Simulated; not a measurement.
# FeNi, PBE: a self-consistent calculation at fixed positions

Program: an electronic-structure code (development build), plane waves with its own PAW datasets. The cell is a known structure type with other elements put in, at an estimated volume. It was generated, and needn't be a real material.

## Input

Lengths are in Å, energies in eV and positions fractional. Keys for the starting density, mixing and convergence are left out.

```yaml
crystal:
  lattice:
    - [2.84181857, 0.0, 0.0]
    - [0.0, 2.84181857, 0.0]
    - [0.0, 0.0, 2.84181857]
  atoms:
    - { symbol: Fe, position: [0.0, 0.0, 0.0], spin: 3.49, spin_axis: [0.0, 0.0, 1.0] }
    - { symbol: Ni, position: [0.5, 0.5, 0.5], spin: 1.74, spin_axis: [0.76015, 0.0, 0.64975] }
kpoints:
  mp_grid: { grid: [6, 6, 6], shift: [0.0, 0.0, 0.0] }
magnetization:
  noncollinear: true
  spin_orbit: false
scf:
  occupations: { method: fermi_dirac }
hamiltonian:
  pseudopotentials: { kind: paw }
  xc: pbe
basis:
  ecutwfc: 420
```

## Result

The moments were held by a constraint that the input above leaves out: spin_locking {"lock_directions": true}.

- Free energy: -10319.9610 eV per cell, -5159.9805 eV per atom (its zero depends on the PAW datasets)
- Energy extrapolated to zero smearing: -10319.9048 eV per cell
- Valence electrons: 34
- k-points at the start of the run: 20
- Spin: spinor wavefunctions
- Total spin moment of the cell: about (0.5, 0.0, 3.3) μB

Electrons near each atom are the smooth valence density's integral over a sphere (radii in Å: Fe 1.40, Ni 1.38). The spheres may overlap, only waves up to 11 Å⁻¹ are summed, and the values aren't ionic charges. The spin moments are the program's own, under a smooth weight round each atom that overlaps its neighbours', so an atom can show some of a neighbour's spin and they needn't add up to the total.

| Atom | Electrons | Spin moment (x, y, z), μB |
|---|---|---|
| Fe 1 | 15.80 | 0.00, 0.00, 2.74 |
| Ni 2 | 17.87 | 0.48, 0.00, 0.49 |

Long-wave Fourier components of the smooth valence density, as the integral over the cell of the density times exp(-iG·r), in electrons:

| h k l | d, Å | Re | Im |
|---|---|---|---|
| 0 0 1 | 2.842 | -2.21 | 0.00 |
| 0 1 0 | 2.842 | -2.21 | 0.00 |
| 1 0 0 | 2.842 | -2.21 | 0.00 |
| 0 1 1 | 2.010 | 18.9 | 0.00 |
| 0 1 -1 | 2.010 | 18.9 | 0.00 |
| 1 0 1 | 2.010 | 18.9 | 0.00 |
| 1 0 -1 | 2.010 | 18.9 | 0.00 |
| 1 1 0 | 2.010 | 18.9 | 0.00 |
| 1 -1 0 | 2.010 | 18.9 | 0.00 |
| 1 1 1 | 1.641 | -1.91 | 0.00 |
| 1 1 -1 | 1.641 | -1.91 | 0.00 |
| 1 -1 1 | 1.641 | -1.91 | 0.00 |
| 1 -1 -1 | 1.641 | -1.91 | 0.00 |
| 0 0 2 | 1.421 | 12.7 | 0.00 |
